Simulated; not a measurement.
# Se4Mg2Sb2, PBE: a self-consistent calculation at fixed positions

Program: an electronic-structure code (development build), plane waves with its own PAW datasets. The cell is a known structure type with other elements put in, then strained and with its atoms displaced. It was generated, and needn't be a real material.

## Input

Lengths are in Å, energies in eV and positions fractional. Keys for the starting density, mixing and convergence are left out.

```yaml
crystal:
  lattice:
    - [5.17409, 0.005594, 0.049548]
    - [-2.582201, 4.510891, -0.030885]
    - [0.09862, -0.014046, 10.34943]
  atoms:
    - { symbol: Se, position: [0.289372, 0.676694, 0.598852] }
    - { symbol: Se, position: [0.692968, 0.364175, 0.085525] }
    - { symbol: Se, position: [0.329529, 0.628354, 0.925453] }
    - { symbol: Se, position: [0.667776, 0.305287, 0.446645] }
    - { symbol: Mg, position: [0.022842, 0.058053, 0.245547] }
    - { symbol: Mg, position: [0.018683, 0.066686, 0.729916] }
    - { symbol: Sb, position: [0.352325, 0.714743, 0.248058] }
    - { symbol: Sb, position: [0.651193, 0.301161, 0.758151] }
kpoints:
  mp_grid: { grid: [4, 4, 2], shift: [0.0, 0.0, 0.5] }
magnetization:
  spin_polarized: false
scf:
  occupations: { method: fermi_dirac, width: 0.0647 }
  lower_state_search: "off"
hamiltonian:
  pseudopotentials: { kind: paw }
  xc: pbe
basis:
  ecutwfc: 420
```

## Result

- Free energy: -38690.9078 eV per cell, -4836.3635 eV per atom (its zero depends on the PAW datasets)
- Energy extrapolated to zero smearing: -38690.8560 eV per cell
- Valence electrons: 114
- k-points at the start of the run: 16
- Spin: not polarised

Electrons near each atom are the smooth valence density's integral over a sphere (radii in Å: Se 1.40, Mg 1.40, Sb 1.40). The spheres may overlap, only waves up to 11 Å⁻¹ are summed, and the values aren't ionic charges.

| Atom | Electrons |
|---|---|
| Se 1 | 14.67 |
| Se 2 | 14.63 |
| Se 3 | 14.64 |
| Se 4 | 14.64 |
| Mg 5 | 8.64 |
| Mg 6 | 8.72 |
| Sb 7 | 12.84 |
| Sb 8 | 12.87 |

Long-wave Fourier components of the smooth valence density, as its integral over the cell times exp(-iG·r), in electrons:

| h k l | d, Å | Re | Im |
|---|---|---|---|
| 0 0 1 | 10.348 | -0.12 | 2.87 |
| 0 0 2 | 5.174 | -10.8 | -7.15 |
| 0 1 0 | 4.514 | -19.4 | -6.99 |
| 1 0 0 | 4.493 | -18.2 | -2.52 |
| 1 -1 0 | 4.484 | -27.4 | 3.21 |
| 1 0 1 | 4.144 | 2.39 | 0.23 |
| 1 -1 1 | 4.142 | 3.06 | 1.96 |
| 0 1 -1 | 4.141 | -8.97 | 4.79 |
| 0 1 1 | 4.133 | -5.59 | -0.88 |
| 1 0 -1 | 4.098 | -6.35 | 0.32 |
| 1 -1 -1 | 4.088 | 8.83 | 4.19 |
| 0 0 3 | 3.449 | -1.16 | 1.81 |
| 1 -1 2 | 3.419 | -19.3 | -3.01 |
| 1 0 2 | 3.418 | -14.1 | 0.83 |

This state isn't known to be the ground state.
